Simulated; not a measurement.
# Ca2Ti2O6, r2SCAN: a self-consistent calculation at fixed positions

Program: an electronic-structure code (development build), plane waves with its own PAW datasets. The cell matches entry 1011211 of the Crystallography Open Database, at 1.034 times its volume per atom.

## Input

Lengths are in Å, energies in eV and positions fractional. Keys for the starting density, mixing and convergence are left out.

```yaml
crystal:
  lattice:
    - [3.83739185, 0.0, 0.0]
    - [0.0, 7.67478369, 0.0]
    - [0.0, 0.0, 3.83739185]
  atoms:
    - { symbol: Ca, position: [0.0, 0.0, 0.0] }
    - { symbol: Ca, position: [0.0, 0.5, 0.0] }
    - { symbol: Ti, position: [0.5, 0.25, 0.5] }
    - { symbol: Ti, position: [0.5, 0.75, 0.5] }
    - { symbol: O, position: [0.5, 0.25, 0.0] }
    - { symbol: O, position: [0.5, 0.75, 0.0] }
    - { symbol: O, position: [0.0, 0.25, 0.5] }
    - { symbol: O, position: [0.0, 0.75, 0.5] }
    - { symbol: O, position: [0.5, 0.0, 0.5] }
    - { symbol: O, position: [0.5, 0.5, 0.5] }
kpoints:
  mp_grid: { grid: [5, 3, 5], shift: [0.5, 0.0, 0.5] }
magnetization:
  spin_polarized: false
scf:
  occupations: { method: fermi_dirac }
hamiltonian:
  pseudopotentials: { kind: paw }
  xc: r2scan
basis:
  ecutwfc: 500
```

## Result

- Free energy: -12081.8224 eV per cell, -1208.1822 eV per atom (its zero depends on the PAW datasets)
- Energy extrapolated to zero smearing: -12081.8224 eV per cell
- Valence electrons: 80
- k-points at the start of the run: 12
- Spin: not polarised

Electrons near each atom are the smooth valence density's integral over a sphere (radii in Å: Ca 1.40, Ti 1.40, O 0.95). The spheres may overlap, only waves up to 11 Å⁻¹ are summed, and the values aren't ionic charges.

| Atom | Electrons |
|---|---|
| Ca 1 | 8.35 |
| Ca 2 | 8.35 |
| Ti 3 | 12.35 |
| Ti 4 | 12.35 |
| O 5 | 5.80 |
| O 6 | 5.80 |
| O 7 | 5.80 |
| O 8 | 5.80 |
| O 9 | 5.80 |
| O 10 | 5.80 |

Long-wave Fourier components of the smooth valence density, as its integral over the cell times exp(-iG·r), in electrons:

| h k l | d, Å | Re | Im |
|---|---|---|---|
| 0 0 1 | 3.837 | -13.8 | 0.00 |
| 1 0 0 | 3.837 | -13.8 | 0.00 |
| 0 2 0 | 3.837 | -13.8 | 0.00 |
| 1 0 1 | 2.713 | 14.9 | 0.00 |
| 1 0 -1 | 2.713 | 14.9 | 0.00 |
| 0 2 1 | 2.713 | 14.9 | 0.00 |
| 0 2 -1 | 2.713 | 14.9 | 0.00 |
| 1 2 0 | 2.713 | 14.9 | 0.00 |
| 1 -2 0 | 2.713 | 14.9 | 0.00 |
| 1 2 1 | 2.216 | 18.4 | 0.00 |
| 1 2 -1 | 2.216 | 18.4 | 0.00 |
| 1 -2 1 | 2.216 | 18.4 | 0.00 |
| 1 -2 -1 | 2.216 | 18.4 | 0.00 |
| 0 0 2 | 1.919 | 33.0 | 0.00 |

This state isn't known to be the ground state.
